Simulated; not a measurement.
# F8K2Au2, LDA: a self-consistent calculation at fixed positions

Program: an electronic-structure code (development build), plane waves with its own PAW datasets. The cell is a slab in vacuum. It was generated, and needn't be a real material.

## Input

Lengths are in Å, energies in eV and positions fractional. Keys for the starting density, mixing and convergence are left out.

```yaml
crystal:
  lattice:
    - [5.929326, 0.0, 0.0]
    - [-0.152495, 5.943368, 0.0]
    - [0.0, 0.0, 21.21760617]
  atoms:
    - { symbol: F, position: [0.984229, 0.477834, 0.47464396] }
    - { symbol: F, position: [0.478983, 0.649141, 0.47670032] }
    - { symbol: F, position: [0.614385, 0.148616, 0.47121303] }
    - { symbol: F, position: [0.131365, 0.997089, 0.47570248] }
    - { symbol: F, position: [0.111645, 0.020566, 0.59259488] }
    - { symbol: F, position: [0.591899, 0.180856, 0.59839146] }
    - { symbol: F, position: [0.457594, 0.661711, 0.5991567] }
    - { symbol: F, position: [0.949707, 0.505814, 0.5993893] }
    - { symbol: K, position: [0.307011, 0.324583, 0.40264683] }
    - { symbol: K, position: [0.813478, 0.809189, 0.4006107] }
    - { symbol: Au, position: [0.791417, 0.347018, 0.52805797] }
    - { symbol: Au, position: [0.285677, 0.84707, 0.53122848] }
kpoints:
  mp_grid: { grid: [3, 3, 1], shift: [0.0, 0.5, 0.0] }
magnetization:
  spin_polarized: false
scf:
  occupations: { method: fermi_dirac, width: 0.0346 }
  lower_state_search: "off"
hamiltonian:
  pseudopotentials: { kind: paw }
  xc: lda
efield:
  axis: 3
  dipole_correction: true
basis:
  ecutwfc: 420
```

## Result

- Free energy: -35062.7956 eV per cell, -2921.8996 eV per atom (its zero depends on the PAW datasets)
- Energy extrapolated to zero smearing: -35062.7750 eV per cell
- Valence electrons: 112
- k-points at the start of the run: 5
- Spin: not polarised

Electrons near each atom are the smooth valence density's integral over a sphere (radii in Å: F 0.96, K 1.40, Au 1.40). The spheres may overlap, only waves up to 11 Å⁻¹ are summed, and the values aren't ionic charges.

| Atom | Electrons |
|---|---|
| F 1 | 6.81 |
| F 2 | 6.65 |
| F 3 | 6.67 |
| F 4 | 6.84 |
| F 5 | 6.56 |
| F 6 | 6.49 |
| F 7 | 6.50 |
| F 8 | 6.54 |
| K 9 | 7.83 |
| K 10 | 7.80 |
| Au 11 | 18.27 |
| Au 12 | 18.34 |

Long-wave Fourier components of the smooth valence density, as its integral over the cell times exp(-iG·r), in electrons:

| h k l | d, Å | Re | Im |
|---|---|---|---|
| 0 0 1 | 21.218 | -102 | 8.69 |
| 0 0 2 | 10.609 | 74.8 | -14.9 |
| 0 0 3 | 7.072 | -41.6 | 16.6 |
| 0 1 0 | 5.943 | -1.33 | -1.51 |
| 1 0 0 | 5.927 | -0.32 | -1.30 |
| 0 1 1 | 5.723 | 1.15 | 1.20 |
| 0 1 -1 | 5.723 | 0.79 | 1.72 |
| 1 0 1 | 5.709 | 0.57 | 0.79 |
| 1 0 -1 | 5.709 | -0.26 | 1.81 |
| 0 0 4 | 5.304 | 13.2 | -13.3 |
| 0 1 2 | 5.185 | -0.21 | -1.09 |
| 0 1 -2 | 5.185 | 0.02 | -1.50 |
| 1 0 2 | 5.175 | -0.54 | -0.63 |
| 1 0 -2 | 5.175 | 1.04 | -1.86 |

This state isn't known to be the ground state.
